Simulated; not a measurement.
# Sr2Fe2Cl6, a composed functional: a self-consistent calculation at fixed positions

Program: an electronic-structure code (development build), plane waves with its own PAW datasets. The cell is a known structure type with other elements put in, at an estimated volume. It was generated, and needn't be a real material.

## Input

Lengths are in Å, energies in eV and positions fractional. Keys for the starting density, mixing and convergence are left out.

```yaml
crystal:
  lattice:
    - [6.764411, 0.0, 0.0]
    - [-3.382206, 5.858157, 0.0]
    - [0.0, 0.0, 5.325268]
  atoms:
    - { symbol: Sr, position: [0.33333, 0.66667, 0.24064] }
    - { symbol: Sr, position: [0.66667, 0.33333, 0.74064] }
    - { symbol: Fe, position: [0.0, 0.0, 0.99046] }
    - { symbol: Fe, position: [0.0, 0.0, 0.49046] }
    - { symbol: Cl, position: [0.16846, 0.33692, 0.73768] }
    - { symbol: Cl, position: [0.66308, 0.83154, 0.74047] }
    - { symbol: Cl, position: [0.16846, 0.83154, 0.74047] }
    - { symbol: Cl, position: [0.83154, 0.66308, 0.24047] }
    - { symbol: Cl, position: [0.33692, 0.16846, 0.24047] }
    - { symbol: Cl, position: [0.83154, 0.16846, 0.24047] }
kpoints:
  mp_grid: { grid: [3, 3, 4], shift: [0.0, 0.0, 0.5] }
magnetization:
  spin_polarized: false
scf:
  occupations: { method: fermi_dirac }
  lower_state_search: "off"
hamiltonian:
  pseudopotentials: { kind: paw }
  xc: { exchange: { slater: 0.14, rpbe: 0.86 }, correlation: pbesol }
basis:
  ecutwfc: 420
```

## Result

- Free energy: -22507.1420 eV per cell, -2250.7142 eV per atom (its zero depends on the PAW datasets)
- Energy extrapolated to zero smearing: -22506.9671 eV per cell
- Valence electrons: 94
- k-points at the start of the run: 12
- Spin: not polarised

Electrons near each atom are the smooth valence density's integral over a sphere (radii in Å: Sr 1.40, Fe 1.40, Cl 1.28). The spheres may overlap, only waves up to 11 Å⁻¹ are summed, and the values aren't ionic charges.

| Atom | Electrons |
|---|---|
| Sr 1 | 7.90 |
| Sr 2 | 7.90 |
| Fe 3 | 15.86 |
| Fe 4 | 15.87 |
| Cl 5 | 6.31 |
| Cl 6 | 6.31 |
| Cl 7 | 6.31 |
| Cl 8 | 6.31 |
| Cl 9 | 6.31 |
| Cl 10 | 6.31 |

Long-wave Fourier components of the smooth valence density, as its integral over the cell times exp(-iG·r), in electrons:

| h k l | d, Å | Re | Im |
|---|---|---|---|
| 0 1 0 | 5.858 | 26.8 | 0.00 |
| 1 -1 0 | 5.858 | 26.8 | 0.00 |
| 1 0 0 | 5.858 | 26.8 | 0.00 |
| 0 0 1 | 5.325 | -0.10 | -0.01 |
| 0 1 1 | 3.941 | 1.86 | 0.17 |
| 0 1 -1 | 3.941 | -1.77 | 0.17 |
| 1 0 1 | 3.941 | -1.86 | -0.03 |
| 1 0 -1 | 3.941 | 1.78 | -0.02 |
| 1 -1 1 | 3.941 | 1.78 | 0.02 |
| 1 -1 -1 | 3.941 | -1.86 | 0.03 |
| 1 -2 0 | 3.382 | 26.6 | 0.00 |
| 1 1 0 | 3.382 | 26.6 | 0.00 |
| 2 -1 0 | 3.382 | 26.6 | 0.00 |
| 0 2 0 | 2.929 | 8.02 | 0.00 |

This state isn't known to be the ground state.
